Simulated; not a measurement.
# O4Ag2Ga2, a composed functional: a self-consistent calculation at fixed positions

Program: an electronic-structure code (development build), plane waves with its own PAW datasets. The cell is strained, with displaced atoms. It was generated, and needn't be a real material.

## Input

Lengths are in Å, energies in eV and positions fractional. Keys for the starting density, mixing and convergence are left out.

```yaml
crystal:
  lattice:
    - [3.005064, 0.001582, -0.032082]
    - [-1.501162, 2.726993, -0.016202]
    - [-0.13094, -0.151954, 12.270402]
  atoms:
    - { symbol: O, position: [0.321765, 0.64532, 0.087573] }
    - { symbol: O, position: [0.66352, 0.323362, 0.578107] }
    - { symbol: O, position: [0.326589, 0.661401, 0.42721] }
    - { symbol: O, position: [0.650728, 0.317574, 0.92744] }
    - { symbol: Ag, position: [0.313997, 0.666031, 0.251922] }
    - { symbol: Ag, position: [0.656401, 0.303477, 0.753117] }
    - { symbol: Ga, position: [0.016383, 0.025493, 0.996199] }
    - { symbol: Ga, position: [0.014705, 0.014215, 0.503069] }
kpoints:
  mp_grid: { grid: [7, 7, 2], shift: [0.5, 0.5, 0.0] }
magnetization:
  spin_polarized: false
scf:
  occupations: { method: fermi_dirac }
  lower_state_search: "off"
hamiltonian:
  pseudopotentials: { kind: paw }
  xc: { exchange: r2scan, correlation: pbe }
basis:
  ecutwfc: 500
```

## Result

- Free energy: -25061.6746 eV per cell, -3132.7093 eV per atom (its zero depends on the PAW datasets)
- Energy extrapolated to zero smearing: -25061.6734 eV per cell
- Valence electrons: 88
- k-points at the start of the run: 50
- Spin: not polarised

Electrons near each atom are the smooth valence density's integral over a sphere (radii in Å: O 0.95, Ag 1.40, Ga 1.40). The spheres may overlap, only waves up to 11 Å⁻¹ are summed, and the values aren't ionic charges.

| Atom | Electrons |
|---|---|
| O 1 | 5.74 |
| O 2 | 5.78 |
| O 3 | 5.78 |
| O 4 | 5.80 |
| Ag 5 | 18.12 |
| Ag 6 | 18.03 |
| Ga 7 | 12.70 |
| Ga 8 | 12.81 |

Long-wave Fourier components of the smooth valence density, as the integral over the cell of the density times exp(-iG·r), in electrons:

| h k l | d, Å | Re | Im |
|---|---|---|---|
| 0 0 1 | 12.266 | -0.05 | 0.18 |
| 0 0 2 | 6.133 | 1.72 | 0.34 |
| 0 0 3 | 4.089 | -1.26 | 1.29 |
| 0 0 4 | 3.066 | 37.1 | -0.59 |
| 0 1 0 | 2.727 | -1.30 | -3.77 |
| 0 1 -1 | 2.676 | -27.8 | -4.47 |
| 0 1 1 | 2.649 | 27.2 | 1.60 |
| 1 0 0 | 2.632 | -2.33 | -3.10 |
| 1 -1 0 | 2.631 | -5.10 | 0.66 |
| 1 0 -1 | 2.590 | 26.0 | 2.01 |
| 1 -1 -1 | 2.576 | -24.0 | -0.21 |
| 1 -1 1 | 2.569 | 24.7 | 0.25 |
| 1 0 1 | 2.558 | -26.0 | -1.50 |
| 0 1 -2 | 2.515 | 20.7 | -2.32 |

This state isn't known to be the ground state.
